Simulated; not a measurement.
# Mn4Ge3SiEr4, PBE: a self-consistent calculation at fixed positions

Program: an electronic-structure code (development build), plane waves with its own PAW datasets. The cell is a crystal's, with a point defect. It was generated, and needn't be a real material.

## Input

Lengths are in Å, energies in eV and positions fractional. Keys for the starting density, mixing and convergence are left out.

```yaml
crystal:
  lattice:
    - [7.127881, 0.125927, 0.019707]
    - [0.0736, 4.052908, -0.042161]
    - [0.022847, -0.083629, 8.208745]
  atoms:
    - { symbol: Mn, position: [0.155332, 0.183298, 0.072251] }
    - { symbol: Mn, position: [0.32508, 0.754548, 0.540325] }
    - { symbol: Mn, position: [0.599145, 0.219604, 0.4186] }
    - { symbol: Mn, position: [0.852382, 0.760963, 0.952587] }
    - { symbol: Ge, position: [0.29208, 0.270875, 0.375504] }
    - { symbol: Ge, position: [0.199416, 0.692833, 0.891897] }
    - { symbol: Si, position: [0.768427, 0.263178, 0.124322] }
    - { symbol: Ge, position: [0.750043, 0.742764, 0.667485] }
    - { symbol: Er, position: [0.022849, 0.235028, 0.684168] }
    - { symbol: Er, position: [0.452106, 0.758022, 0.15955] }
    - { symbol: Er, position: [0.539051, 0.223275, 0.821036] }
    - { symbol: Er, position: [0.963514, 0.720958, 0.358276] }
kpoints:
  mp_grid: { grid: [3, 5, 3], shift: [0.0, 0.5, 0.0] }
magnetization:
  spin_polarized: false
scf:
  occupations: { method: fermi_dirac }
  lower_state_search: "off"
hamiltonian:
  pseudopotentials: { kind: paw }
  xc: pbe
basis:
  ecutwfc: 420
```

## Result

- Free energy: -77460.4609 eV per cell, -6455.0384 eV per atom (its zero depends on the PAW datasets)
- Energy extrapolated to zero smearing: -77459.1756 eV per cell
- Valence electrons: 194
- k-points at the start of the run: 23
- Spin: not polarised

Electrons near each atom are the smooth valence density's integral over a sphere (radii in Å: Mn 1.40, Ge 1.40, Si 1.40, Er 1.40). The spheres may overlap, only waves up to 11 Å⁻¹ are summed, and the values aren't ionic charges.

| Atom | Electrons |
|---|---|
| Mn 1 | 14.37 |
| Mn 2 | 14.35 |
| Mn 3 | 14.36 |
| Mn 4 | 14.48 |
| Ge 5 | 13.37 |
| Ge 6 | 13.13 |
| Si 7 | 3.31 |
| Ge 8 | 13.12 |
| Er 9 | 20.09 |
| Er 10 | 20.07 |
| Er 11 | 20.03 |
| Er 12 | 19.99 |

Long-wave Fourier components of the smooth valence density, as its integral over the cell times exp(-iG·r), in electrons:

| h k l | d, Å | Re | Im |
|---|---|---|---|
| 0 0 1 | 8.207 | -4.23 | 6.65 |
| 1 0 0 | 7.124 | 0.33 | -12.7 |
| 1 0 1 | 5.396 | -15.8 | 6.39 |
| 1 0 -1 | 5.364 | 12.3 | -11.3 |
| 0 0 2 | 4.104 | -1.90 | 14.2 |
| 0 1 0 | 4.050 | 4.56 | 9.87 |
| 0 1 -1 | 3.662 | -10.7 | 6.38 |
| 0 1 1 | 3.603 | 18.3 | 8.18 |
| 1 1 0 | 3.577 | -12.4 | 11.8 |
| 1 0 2 | 3.565 | -1.84 | -12.0 |
| 2 0 0 | 3.562 | 16.7 | 2.27 |
| 1 0 -2 | 3.547 | 8.09 | -9.97 |
| 1 -1 0 | 3.468 | 3.66 | -8.57 |
| 1 1 -1 | 3.297 | 1.52 | -11.1 |

This state isn't known to be the ground state.
